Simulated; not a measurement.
# O4V2C4, PBE: a self-consistent calculation at fixed positions

Program: an electronic-structure code (development build), plane waves with its own PAW datasets. The cell is a known structure type with other elements put in, then strained and with its atoms displaced. It was generated, and needn't be a real material.

## Input

Lengths are in Å, energies in eV and positions fractional. Keys for the starting density, mixing and convergence are left out.

```yaml
crystal:
  lattice:
    - [2.668779, 0.0158, 0.017487]
    - [1.308691, -4.339747, 0.033309]
    - [-0.042883, 0.037039, -6.530363]
  atoms:
    - { symbol: O, position: [0.152843, 0.715372, 0.931179] }
    - { symbol: O, position: [0.848559, 0.291615, 0.429451] }
    - { symbol: O, position: [0.853596, 0.268211, 0.06627] }
    - { symbol: O, position: [0.1431, 0.71388, 0.569852] }
    - { symbol: V, position: [0.38201, 0.191147, 0.748614] }
    - { symbol: V, position: [0.588558, 0.808804, 0.2488] }
    - { symbol: C, position: [0.759298, 0.490649, 0.750131] }
    - { symbol: C, position: [0.240007, 0.516404, 0.25326] }
    - { symbol: C, position: [0.501522, 0.991069, 0.998328] }
    - { symbol: C, position: [0.506852, 0.009689, 0.504349] }
kpoints:
  mp_grid: { grid: [7, 4, 3], shift: [0.5, 0.0, 0.5] }
magnetization:
  spin_polarized: false
scf:
  occupations: { method: fermi_dirac }
  lower_state_search: "off"
hamiltonian:
  pseudopotentials: { kind: paw }
  xc: pbe
basis:
  ecutwfc: 420
```

## Result

- Free energy: -9072.0172 eV per cell, -907.2017 eV per atom (its zero depends on the PAW datasets)
- Energy extrapolated to zero smearing: -9071.9464 eV per cell
- Valence electrons: 66
- k-points at the start of the run: 43
- Spin: not polarised

Electrons near each atom are the smooth valence density's integral over a sphere (radii in Å: O 0.95, V 1.40, C 1.06). The spheres may overlap, only waves up to 11 Å⁻¹ are summed, and the values aren't ionic charges.

| Atom | Electrons |
|---|---|
| O 1 | 5.51 |
| O 2 | 5.49 |
| O 3 | 5.50 |
| O 4 | 5.48 |
| V 5 | 13.86 |
| V 6 | 13.80 |
| C 7 | 3.71 |
| C 8 | 3.74 |
| C 9 | 3.98 |
| C 10 | 3.96 |

Long-wave Fourier components of the smooth valence density, as its integral over the cell times exp(-iG·r), in electrons:

| h k l | d, Å | Re | Im |
|---|---|---|---|
| 0 0 1 | 6.530 | -0.01 | 0.18 |
| 0 1 0 | 4.347 | 3.18 | 0.07 |
| 0 1 -1 | 3.638 | -9.61 | 0.31 |
| 0 1 1 | 3.600 | 10.9 | 0.26 |
| 0 0 2 | 3.265 | -6.00 | -0.17 |
| 0 1 -2 | 2.625 | 0.19 | 0.46 |
| 0 1 2 | 2.596 | 0.21 | -0.82 |
| 1 0 0 | 2.560 | -6.11 | -0.97 |
| 1 1 0 | 2.542 | -5.95 | -0.85 |
| 1 0 -1 | 2.391 | -10.1 | -0.84 |
| 1 1 -1 | 2.382 | 9.09 | 0.65 |
| 1 0 1 | 2.376 | 9.97 | 0.63 |
| 1 1 1 | 2.357 | -8.03 | -1.12 |
| 0 0 3 | 2.176 | 0.41 | 0.21 |

This state isn't known to be the ground state.
